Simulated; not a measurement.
# ClSb2O4Se, r2SCAN: a self-consistent calculation at fixed positions

Program: an electronic-structure code (development build), plane waves with its own PAW datasets. The cell is a known structure type with other elements put in, at an estimated volume. It was generated, and needn't be a real material.

## Input

Lengths are in Å, energies in eV and positions fractional. Keys for the starting density, mixing and convergence are left out.

```yaml
crystal:
  lattice:
    - [3.766419, 0.0, 0.0]
    - [0.0, 3.766419, 0.0]
    - [0.0, 0.0, 8.715583]
  atoms:
    - { symbol: Cl, position: [0.0, 0.0, 0.5] }
    - { symbol: Sb, position: [0.5, 0.5, 0.7194] }
    - { symbol: Sb, position: [0.5, 0.5, 0.2806] }
    - { symbol: O, position: [0.5, 0.0, 0.847] }
    - { symbol: O, position: [0.0, 0.5, 0.847] }
    - { symbol: O, position: [0.5, 0.0, 0.153] }
    - { symbol: O, position: [0.0, 0.5, 0.153] }
    - { symbol: Se, position: [0.0, 0.0, 0.0] }
kpoints:
  mp_grid: { grid: [5, 5, 2], shift: [0.0, 0.0, 0.5] }
magnetization:
  spin_polarized: false
scf:
  occupations: { method: methfessel_paxton, width: 0.0647 }
  lower_state_search: "off"
hamiltonian:
  pseudopotentials: { kind: paw }
  xc: r2scan
basis:
  ecutwfc: 500
```

## Result

- Free energy: -21829.1671 eV per cell, -2728.6459 eV per atom (its zero depends on the PAW datasets)
- Energy extrapolated to zero smearing: -21829.1670 eV per cell
- Valence electrons: 77
- k-points at the start of the run: 6
- Spin: not polarised

Electrons near each atom are the smooth valence density's integral over a sphere (radii in Å: Cl 1.28, Sb 1.40, O 0.95, Se 1.40). The spheres may overlap, only waves up to 11 Å⁻¹ are summed, and the values aren't ionic charges.

| Atom | Electrons |
|---|---|
| Cl 1 | 6.21 |
| Sb 2 | 12.94 |
| Sb 3 | 12.94 |
| O 4 | 5.63 |
| O 5 | 5.63 |
| O 6 | 5.63 |
| O 7 | 5.63 |
| Se 8 | 14.58 |

Long-wave Fourier components of the smooth valence density, as its integral over the cell times exp(-iG·r), in electrons:

| h k l | d, Å | Re | Im |
|---|---|---|---|
| 0 0 1 | 8.716 | 16.5 | 0.00 |
| 0 0 2 | 4.358 | -9.80 | 0.00 |
| 0 1 0 | 3.766 | -3.82 | 0.00 |
| 1 0 0 | 3.766 | -3.82 | 0.00 |
| 0 1 1 | 3.457 | 11.2 | 0.00 |
| 0 1 -1 | 3.457 | 11.2 | 0.00 |
| 1 0 1 | 3.457 | 11.2 | 0.00 |
| 1 0 -1 | 3.457 | 11.2 | 0.00 |
| 0 0 3 | 2.905 | -0.42 | 0.00 |
| 0 1 2 | 2.850 | 29.1 | 0.00 |
| 0 1 -2 | 2.850 | 29.1 | 0.00 |
| 1 0 2 | 2.850 | 29.1 | 0.00 |
| 1 0 -2 | 2.850 | 29.1 | 0.00 |
| 1 1 0 | 2.663 | 12.2 | 0.00 |

This state isn't known to be the ground state.
